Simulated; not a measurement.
# Au4Pb2P4, r2SCAN: a self-consistent calculation at fixed positions

Program: an electronic-structure code (development build), plane waves with its own PAW datasets. The cell matches entry 1510454 of the Crystallography Open Database, at 1.004 times its volume per atom.

## Input

Lengths are in Å, energies in eV and positions fractional. Keys for the starting density, mixing and convergence are left out.

```yaml
crystal:
  lattice:
    - [1.62046679, 5.69371466, 0.0]
    - [1.62046679, -5.69371466, 0.0]
    - [0.0, 0.0, -11.23411485]
  atoms:
    - { symbol: Au, position: [0.22403, 0.77597, 0.75] }
    - { symbol: Au, position: [0.77597, 0.22403, 0.25] }
    - { symbol: Au, position: [0.0, 0.0, 0.0] }
    - { symbol: Au, position: [0.0, 0.0, 0.5] }
    - { symbol: Pb, position: [0.47665, 0.52335, 0.75] }
    - { symbol: Pb, position: [0.52335, 0.47665, 0.25] }
    - { symbol: P, position: [0.20138, 0.79862, 0.95605] }
    - { symbol: P, position: [0.79862, 0.20138, 0.45605] }
    - { symbol: P, position: [0.79862, 0.20138, 0.04395] }
    - { symbol: P, position: [0.20138, 0.79862, 0.54395] }
kpoints:
  mp_grid: { grid: [6, 6, 2], shift: [0.0, 0.0, 0.0] }
magnetization:
  spin_polarized: false
scf:
  occupations: { method: fermi_dirac, width: 0.0557 }
hamiltonian:
  pseudopotentials: { kind: paw }
  xc: r2scan
basis:
  ecutwfc: 500
```

## Result

- Free energy: -79534.1399 eV per cell, -7953.4140 eV per atom (its zero depends on the PAW datasets)
- Energy extrapolated to zero smearing: -79534.1221 eV per cell
- Valence electrons: 124
- k-points at the start of the run: 26
- Spin: not polarised

Electrons near each atom are the smooth valence density's integral over a sphere (radii in Å: Au 1.40, Pb 1.40, P 1.39). The spheres may overlap, only waves up to 11 Å⁻¹ are summed, and the values aren't ionic charges.

| Atom | Electrons |
|---|---|
| Au 1 | 18.04 |
| Au 2 | 18.04 |
| Au 3 | 17.99 |
| Au 4 | 17.99 |
| Pb 5 | 11.97 |
| Pb 6 | 11.97 |
| P 7 | 5.06 |
| P 8 | 5.06 |
| P 9 | 5.06 |
| P 10 | 5.06 |

Long-wave Fourier components of the smooth valence density, as its integral over the cell times exp(-iG·r), in electrons:

| h k l | d, Å | Re | Im |
|---|---|---|---|
| 1 -1 0 | 5.694 | 11.5 | 0.00 |
| 0 0 2 | 5.617 | -10.2 | 0.00 |
| 1 -1 1 | 5.079 | 5.98 | 0.00 |
| 1 -1 -1 | 5.079 | -5.98 | 0.00 |
| 1 -1 2 | 3.999 | 29.9 | 0.00 |
| 1 -1 -2 | 3.999 | 29.9 | 0.00 |
| 1 -1 3 | 3.129 | -0.17 | 0.00 |
| 1 -1 -3 | 3.129 | 0.17 | 0.00 |
| 0 1 0 | 3.117 | 15.1 | 0.00 |
| 1 0 0 | 3.117 | 15.1 | 0.00 |
| 0 1 1 | 3.004 | -27.1 | 0.00 |
| 0 1 -1 | 3.004 | 27.1 | 0.00 |
| 1 0 1 | 3.004 | 27.1 | 0.00 |
| 1 0 -1 | 3.004 | -27.1 | 0.00 |

This state isn't known to be the ground state.
